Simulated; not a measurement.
# Se9, PBE: a self-consistent calculation at fixed positions

Program: an electronic-structure code (development build), plane waves with its own PAW datasets. The cell is a known structure type with other elements put in, at an estimated volume. It was generated, and needn't be a real material.

## Input

Lengths are in Å, energies in eV and positions fractional. Keys for the starting density, mixing and convergence are left out.

```yaml
crystal:
  lattice:
    - [3.849665, 6.667815, 0.0]
    - [-3.849665, 6.667815, 0.0]
    - [0.0, 0.0, 4.672333]
  atoms:
    - { symbol: Se, position: [0.7727, 0.534, 0.6105] }
    - { symbol: Se, position: [0.6933, 0.7727, 0.27717] }
    - { symbol: Se, position: [0.534, 0.6933, 0.94383] }
    - { symbol: Se, position: [0.3067, 0.466, 0.3895] }
    - { symbol: Se, position: [0.466, 0.2273, 0.72283] }
    - { symbol: Se, position: [0.2273, 0.3067, 0.05617] }
    - { symbol: Se, position: [0.8755, 0.1245, 0.16667] }
    - { symbol: Se, position: [0.0, 0.8755, 0.83334] }
    - { symbol: Se, position: [0.1245, 0.0, 0.5] }
kpoints:
  mp_grid: { grid: [3, 3, 4], shift: [0.0, 0.0, 0.5] }
magnetization:
  spin_polarized: false
scf:
  occupations: { method: methfessel_paxton, width: 0.0121 }
  lower_state_search: "off"
hamiltonian:
  pseudopotentials: { kind: paw }
  xc: pbe
basis:
  ecutwfc: 420
```

## Result

- Free energy: -49220.4051 eV per cell, -5468.9339 eV per atom (its zero depends on the PAW datasets)
- Energy extrapolated to zero smearing: -49220.4051 eV per cell
- Valence electrons: 144
- k-points at the start of the run: 8
- Spin: not polarised

Electrons near each atom are the smooth valence density's integral over a sphere (radii in Å: Se 1.40). The spheres may overlap, only waves up to 11 Å⁻¹ are summed, and the values aren't ionic charges.

| Atom | Electrons |
|---|---|
| Se 1 | 15.16 |
| Se 2 | 15.16 |
| Se 3 | 15.16 |
| Se 4 | 15.16 |
| Se 5 | 15.16 |
| Se 6 | 15.16 |
| Se 7 | 15.11 |
| Se 8 | 15.11 |
| Se 9 | 15.11 |

Long-wave Fourier components of the smooth valence density, as its integral over the cell times exp(-iG·r), in electrons:

| h k l | d, Å | Re | Im |
|---|---|---|---|
| 0 1 0 | 6.668 | 0.71 | 0.00 |
| 1 0 0 | 6.668 | 0.71 | 0.00 |
| 1 1 0 | 6.668 | 0.71 | 0.00 |
| 1 2 0 | 3.850 | 54.4 | 2.83 |
| 1 -1 0 | 3.850 | 54.4 | 2.83 |
| 2 1 0 | 3.850 | 54.4 | -2.83 |
| 0 1 1 | 3.826 | 3.84 | 0.00 |
| 0 1 -1 | 3.826 | 8.46 | 0.00 |
| 1 0 1 | 3.826 | -1.92 | -3.32 |
| 1 0 -1 | 3.826 | -4.23 | 7.32 |
| 1 1 1 | 3.826 | -4.23 | 7.32 |
| 1 1 -1 | 3.826 | -1.92 | -3.32 |
| 0 2 0 | 3.334 | -6.77 | 0.00 |
| 2 0 0 | 3.334 | -6.77 | 0.00 |

This state isn't known to be the ground state.
